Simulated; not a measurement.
# O2Hg2, r2SCAN: a self-consistent calculation at fixed positions

Program: an electronic-structure code (development build), plane waves with its own PAW datasets. The cell is strained, with displaced atoms. It was generated, and needn't be a real material.

## Input

Lengths are in Å, energies in eV and positions fractional. Keys for the starting density, mixing and convergence are left out.

```yaml
crystal:
  lattice:
    - [3.250858, -0.053432, 3.351248]
    - [1.666949, -2.737904, -1.672743]
    - [1.623456, 2.739217, -1.715641]
  atoms:
    - { symbol: O, position: [0.077475, 0.423691, 0.4148] }
    - { symbol: O, position: [0.581513, 0.913808, 0.916463] }
    - { symbol: Hg, position: [0.003498, 0.999701, 0.001114] }
    - { symbol: Hg, position: [0.506074, 0.492336, 0.495577] }
kpoints:
  mp_grid: { grid: [4, 5, 5], shift: [0.0, 0.5, 0.0] }
magnetization:
  spin_polarized: false
scf:
  occupations: { method: fermi_dirac }
  lower_state_search: "off"
hamiltonian:
  pseudopotentials: { kind: paw }
  xc: r2scan
basis:
  ecutwfc: 500
```

## Result

- Free energy: -28787.1923 eV per cell, -7196.7981 eV per atom (its zero depends on the PAW datasets)
- Energy extrapolated to zero smearing: -28787.1879 eV per cell
- Valence electrons: 52
- k-points at the start of the run: 51
- Spin: not polarised

Electrons near each atom are the smooth valence density's integral over a sphere (radii in Å: O 0.95, Hg 1.40). The spheres may overlap, only waves up to 11 Å⁻¹ are summed, and the values aren't ionic charges.

| Atom | Electrons |
|---|---|
| O 1 | 5.65 |
| O 2 | 5.66 |
| Hg 3 | 18.76 |
| Hg 4 | 18.72 |

Long-wave Fourier components of the smooth valence density, as the integral over the cell of the density times exp(-iG·r), in electrons:

| h k l | d, Å | Re | Im |
|---|---|---|---|
| 1 0 0 | 4.666 | 0.07 | 0.38 |
| 0 1 0 | 3.576 | -0.13 | -0.39 |
| 0 0 1 | 3.575 | 0.03 | -0.53 |
| 1 0 -1 | 2.890 | 19.7 | 6.45 |
| 1 -1 0 | 2.849 | 19.2 | 5.94 |
| 1 1 0 | 2.828 | 15.2 | -0.21 |
| 1 0 1 | 2.788 | 15.0 | -0.72 |
| 0 1 -1 | 2.738 | 31.3 | 0.17 |
| 1 1 -1 | 2.385 | -0.09 | -0.10 |
| 0 1 1 | 2.361 | 23.6 | 7.04 |
| 1 -1 1 | 2.338 | 0.17 | 0.58 |
| 2 0 0 | 2.333 | 23.5 | -7.28 |
| 1 -1 -1 | 2.132 | 0.31 | 0.85 |
| 1 1 1 | 2.081 | 0.05 | -0.62 |

This state isn't known to be the ground state.
